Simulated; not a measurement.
# PdZr2Sb3, a composed functional: a self-consistent calculation at fixed positions

Program: an electronic-structure code (development build), plane waves with its own PAW datasets. The cell is a known structure type with other elements put in, at an estimated volume. It was generated, and needn't be a real material.

## Input

Lengths are in Å, energies in eV and positions fractional. Keys for the starting density, mixing and convergence are left out.

```yaml
crystal:
  lattice:
    - [3.91783, 0.0, 0.0]
    - [0.0, 3.91783, 0.0]
    - [0.0, 0.0, 8.647284]
  atoms:
    - { symbol: Pd, position: [0.0, 0.0, 0.0] }
    - { symbol: Zr, position: [0.0, 0.5, 0.7365] }
    - { symbol: Zr, position: [0.5, 0.0, 0.2635] }
    - { symbol: Sb, position: [0.5, 0.5, 0.0] }
    - { symbol: Sb, position: [0.0, 0.5, 0.3835] }
    - { symbol: Sb, position: [0.5, 0.0, 0.6165] }
kpoints:
  mp_grid: { grid: [5, 5, 2], shift: [0.0, 0.0, 0.0] }
magnetization:
  spin_polarized: false
scf:
  occupations: { method: gaussian, width: 0.0113 }
  lower_state_search: "off"
hamiltonian:
  pseudopotentials: { kind: paw }
  xc: { exchange: r2scan, correlation: pbe }
basis:
  ecutwfc: 500
```

## Result

- Free energy: -34874.5208 eV per cell, -5812.4201 eV per atom (its zero depends on the PAW datasets)
- Energy extrapolated to zero smearing: -34874.5205 eV per cell
- Valence electrons: 87
- k-points at the start of the run: 12
- Spin: not polarised

Electrons near each atom are the smooth valence density's integral over a sphere (radii in Å: Pd 1.40, Zr 1.40, Sb 1.40). The spheres may overlap, only waves up to 11 Å⁻¹ are summed, and the values aren't ionic charges.

| Atom | Electrons |
|---|---|
| Pd 1 | 17.41 |
| Zr 2 | 9.96 |
| Zr 3 | 9.96 |
| Sb 4 | 13.32 |
| Sb 5 | 13.27 |
| Sb 6 | 13.27 |

Long-wave Fourier components of the smooth valence density, as its integral over the cell times exp(-iG·r), in electrons:

| h k l | d, Å | Re | Im |
|---|---|---|---|
| 0 0 1 | 8.647 | 8.36 | 0.00 |
| 0 0 2 | 4.324 | 12.0 | 0.00 |
| 0 1 0 | 3.918 | 3.04 | 0.00 |
| 1 0 0 | 3.918 | 3.04 | 0.00 |
| 0 1 1 | 3.569 | 3.01 | -0.40 |
| 0 1 -1 | 3.569 | 3.01 | 0.40 |
| 1 0 1 | 3.569 | 3.01 | 0.40 |
| 1 0 -1 | 3.569 | 3.01 | -0.40 |
| 0 1 2 | 2.903 | 2.77 | -15.3 |
| 0 1 -2 | 2.903 | 2.77 | 15.3 |
| 1 0 2 | 2.903 | 2.77 | 15.3 |
| 1 0 -2 | 2.903 | 2.77 | -15.3 |
| 0 0 3 | 2.882 | 32.9 | 0.00 |
| 1 1 0 | 2.770 | -7.90 | 0.00 |

This state isn't known to be the ground state.
